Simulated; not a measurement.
# S6PtTa2, a composed functional: a self-consistent calculation at fixed positions

Program: an electronic-structure code (development build), plane waves with its own PAW datasets. The cell is disordered. It was generated, and needn't be a real material.

## Input

Lengths are in Å, energies in eV and positions fractional. Keys for the starting density, mixing and convergence are left out.

```yaml
crystal:
  lattice:
    - [5.188359, 0.398927, 0.415914]
    - [0.173015, 6.160745, 0.707226]
    - [0.07651, -0.610341, 5.622411]
  atoms:
    - { symbol: S, position: [0.987419, 0.613917, 0.948094] }
    - { symbol: S, position: [0.705486, 0.946233, 0.740031] }
    - { symbol: Pt, position: [0.656728, 0.331118, 0.100098] }
    - { symbol: S, position: [0.127555, 0.796704, 0.561466] }
    - { symbol: S, position: [0.191514, 0.472854, 0.305679] }
    - { symbol: Ta, position: [0.57834, 0.857938, 0.246843] }
    - { symbol: Ta, position: [0.197236, 0.158653, 0.873297] }
    - { symbol: S, position: [0.448756, 0.640285, 0.825631] }
    - { symbol: S, position: [0.951813, 0.164801, 0.433053] }
kpoints:
  mp_grid: { grid: [4, 3, 3], shift: [0.0, 0.5, 0.0] }
magnetization:
  spin_polarized: false
scf:
  occupations: { method: fermi_dirac }
  lower_state_search: "off"
hamiltonian:
  pseudopotentials: { kind: paw }
  xc: { exchange: r2scan, correlation: pbesol }
basis:
  ecutwfc: 500
```

## Result

- Free energy: -37905.3154 eV per cell, -4211.7017 eV per atom (its zero depends on the PAW datasets)
- Energy extrapolated to zero smearing: -37905.1931 eV per cell
- Valence electrons: 80
- k-points at the start of the run: 19
- Spin: not polarised

Electrons near each atom are the smooth valence density's integral over a sphere (radii in Å: S 1.32, Pt 1.40, Ta 1.40). The spheres may overlap, only waves up to 11 Å⁻¹ are summed, and the values aren't ionic charges.

| Atom | Electrons |
|---|---|
| S 1 | 5.27 |
| S 2 | 5.31 |
| Pt 3 | 16.80 |
| S 4 | 5.35 |
| S 5 | 5.21 |
| Ta 6 | 10.60 |
| Ta 7 | 10.60 |
| S 8 | 5.25 |
| S 9 | 5.23 |

Long-wave Fourier components of the smooth valence density, as its integral over the cell times exp(-iG·r), in electrons:

| h k l | d, Å | Re | Im |
|---|---|---|---|
| 0 1 0 | 6.164 | 1.66 | -6.30 |
| 0 0 1 | 5.636 | 16.0 | -6.22 |
| 1 0 0 | 5.169 | -5.88 | 5.00 |
| 1 1 0 | 4.200 | 2.61 | -3.34 |
| 0 1 -1 | 4.166 | -4.32 | -16.6 |
| 0 1 1 | 4.153 | -10.7 | -5.59 |
| 1 0 1 | 3.980 | 3.21 | 14.7 |
| 1 -1 0 | 3.758 | -2.37 | 2.29 |
| 1 0 -1 | 3.659 | -18.9 | -3.16 |
| 1 1 1 | 3.480 | 2.39 | -5.14 |
| 1 1 -1 | 3.265 | 0.04 | -0.48 |
| 1 -1 1 | 3.222 | 1.77 | -2.06 |
| 0 2 0 | 3.082 | -8.93 | 6.33 |
| 1 -1 -1 | 3.039 | -2.11 | -19.5 |

This state isn't known to be the ground state.
